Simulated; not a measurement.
# PrO3Co, r2SCAN: a self-consistent calculation at fixed positions

Program: an electronic-structure code (development build), plane waves with its own PAW datasets. The cell matches entry 4124853 of the Crystallography Open Database, at 1.024 times its volume per atom.

## Input

Lengths are in Å, energies in eV and positions fractional. Keys for the starting density, mixing and convergence are left out.

```yaml
crystal:
  lattice:
    - [3.809631, 0.0, 0.0]
    - [0.0, 3.809631, 0.0]
    - [0.0, 0.0, 3.809631]
  atoms:
    - { symbol: Pr, position: [0.0, 0.0, 0.0] }
    - { symbol: O, position: [0.5, 0.5, 0.0] }
    - { symbol: O, position: [0.0, 0.5, 0.5] }
    - { symbol: O, position: [0.5, 0.0, 0.5] }
    - { symbol: Co, position: [0.5, 0.5, 0.5] }
kpoints:
  mp_grid: { grid: [5, 5, 5], shift: [0.0, 0.0, 0.0] }
magnetization:
  spin_polarized: false
scf:
  occupations: { method: gaussian, width: 0.2442 }
  lower_state_search: standard
hamiltonian:
  pseudopotentials: { kind: paw }
  xc: r2scan
basis:
  ecutwfc: 500
```

## Result

- Free energy: -13789.0052 eV per cell, -2757.8010 eV per atom (its zero depends on the PAW datasets)
- Energy extrapolated to zero smearing: -13788.8273 eV per cell
- Valence electrons: 48
- k-points at the start of the run: 63 (the crystal's symmetry wasn't imposed)
- Spin: not polarised

Electrons near each atom are the smooth valence density's integral over a sphere (radii in Å: Pr 1.40, O 0.95, Co 1.39). The spheres may overlap, only waves up to 11 Å⁻¹ are summed, and the values aren't ionic charges.

| Atom | Electrons |
|---|---|
| Pr 1 | 10.22 |
| O 2 | 5.73 |
| O 3 | 5.73 |
| O 4 | 5.73 |
| Co 5 | 17.93 |

Long-wave Fourier components of the smooth valence density, as its integral over the cell times exp(-iG·r), in electrons:

| h k l | d, Å | Re | Im |
|---|---|---|---|
| 0 0 1 | 3.810 | -11.5 | 0.00 |
| 0 1 0 | 3.810 | -11.5 | 0.00 |
| 1 0 0 | 3.810 | -11.5 | 0.00 |
| 0 1 1 | 2.694 | 12.3 | 0.00 |
| 0 1 -1 | 2.694 | 12.3 | 0.00 |
| 1 0 1 | 2.694 | 12.3 | 0.00 |
| 1 0 -1 | 2.694 | 12.3 | 0.00 |
| 1 1 0 | 2.694 | 12.3 | 0.00 |
| 1 -1 0 | 2.694 | 12.3 | 0.00 |
| 1 1 1 | 2.200 | 3.09 | 0.00 |
| 1 1 -1 | 2.200 | 3.09 | 0.00 |
| 1 -1 1 | 2.200 | 3.09 | 0.00 |
| 1 -1 -1 | 2.200 | 3.09 | 0.00 |
| 0 0 2 | 1.905 | 19.6 | 0.00 |

This state isn't known to be the ground state.
